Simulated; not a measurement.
# K2F6Co2, a composed functional: a self-consistent calculation at fixed positions

Program: an electronic-structure code (development build), plane waves with its own PAW datasets. The cell is strained, with displaced atoms. It was generated, and needn't be a real material.

## Input

Lengths are in Å, energies in eV and positions fractional. Keys for the starting density, mixing and convergence are left out.

```yaml
crystal:
  lattice:
    - [8.039785, 0.042605, 0.075943]
    - [0.021302, 3.882489, 0.045194]
    - [0.037972, 0.045194, 4.058589]
  atoms:
    - { symbol: K, position: [0.004473, 0.990713, 0.998118], spin: 0.0 }
    - { symbol: K, position: [0.509683, 0.971761, 0.970024], spin: 0.0 }
    - { symbol: F, position: [0.993721, 0.485839, 0.50382], spin: 0.0 }
    - { symbol: F, position: [0.510281, 0.487504, 0.522678], spin: 0.0 }
    - { symbol: F, position: [0.250001, 0.997741, 0.474611], spin: 0.0 }
    - { symbol: F, position: [0.749424, 0.991739, 0.487478], spin: 0.0 }
    - { symbol: F, position: [0.250881, 0.499812, 0.001748], spin: 0.0 }
    - { symbol: F, position: [0.75292, 0.487225, 0.963936], spin: 0.0 }
    - { symbol: Co, position: [0.262107, 0.512223, 0.503508], spin: 3.0 }
    - { symbol: Co, position: [0.751395, 0.521364, 0.498505], spin: -3.0 }
kpoints:
  mp_grid: { grid: [3, 5, 5], shift: [0.5, 0.0, 0.0] }
magnetization:
  spin_polarized: true
scf:
  occupations: { method: fermi_dirac, width: 0.024 }
hamiltonian:
  pseudopotentials: { kind: paw }
  xc: { exchange: r2scan, correlation: pbesol }
basis:
  ecutwfc: 500
```

## Result

- Free energy: -18239.6430 eV per cell, -1823.9643 eV per atom (its zero depends on the PAW datasets)
- Energy extrapolated to zero smearing: -18239.6430 eV per cell
- Valence electrons: 94
- k-points at the start of the run: 38
- Spin: collinear
- Total spin moment of the cell: about 0.0 μB

Electrons near each atom are the smooth valence density's integral over a sphere (radii in Å: K 1.40, F 0.96, Co 1.39). The spheres may overlap, only waves up to 11 Å⁻¹ are summed, and the values aren't ionic charges. The spin moments are the program's own, from other spheres that don't overlap.

| Atom | Electrons | Spin moment, μB |
|---|---|---|
| K 1 | 7.84 | 0.00 |
| K 2 | 7.85 | 0.00 |
| F 3 | 6.78 | -0.01 |
| F 4 | 6.81 | 0.00 |
| F 5 | 6.81 | 0.07 |
| F 6 | 6.83 | -0.07 |
| F 7 | 6.79 | 0.06 |
| F 8 | 6.80 | -0.07 |
| Co 9 | 16.61 | 2.54 |
| Co 10 | 17.06 | -2.49 |

Long-wave Fourier components of the smooth valence density, as its integral over the cell times exp(-iG·r), in electrons:

| h k l | d, Å | Re | Im |
|---|---|---|---|
| 1 0 0 | 8.038 | -0.96 | 1.05 |
| 0 0 1 | 4.057 | -27.9 | 2.33 |
| 2 0 0 | 4.019 | -27.7 | 1.18 |
| 0 1 0 | 3.882 | -27.5 | 3.22 |
| 1 0 1 | 3.650 | -0.57 | -2.49 |
| 1 0 -1 | 3.595 | 2.64 | 1.06 |
| 1 1 0 | 3.510 | 0.35 | -1.22 |
| 1 -1 0 | 3.481 | 1.39 | 0.41 |
| 2 0 1 | 2.882 | 23.3 | -0.53 |
| 0 1 1 | 2.837 | 22.9 | -3.88 |
| 2 0 -1 | 2.829 | 22.7 | -4.14 |
| 2 1 0 | 2.807 | 22.6 | -5.14 |
| 2 -1 0 | 2.778 | 22.4 | -0.64 |
| 0 1 -1 | 2.774 | 22.5 | 1.17 |

This state isn't known to be the ground state.
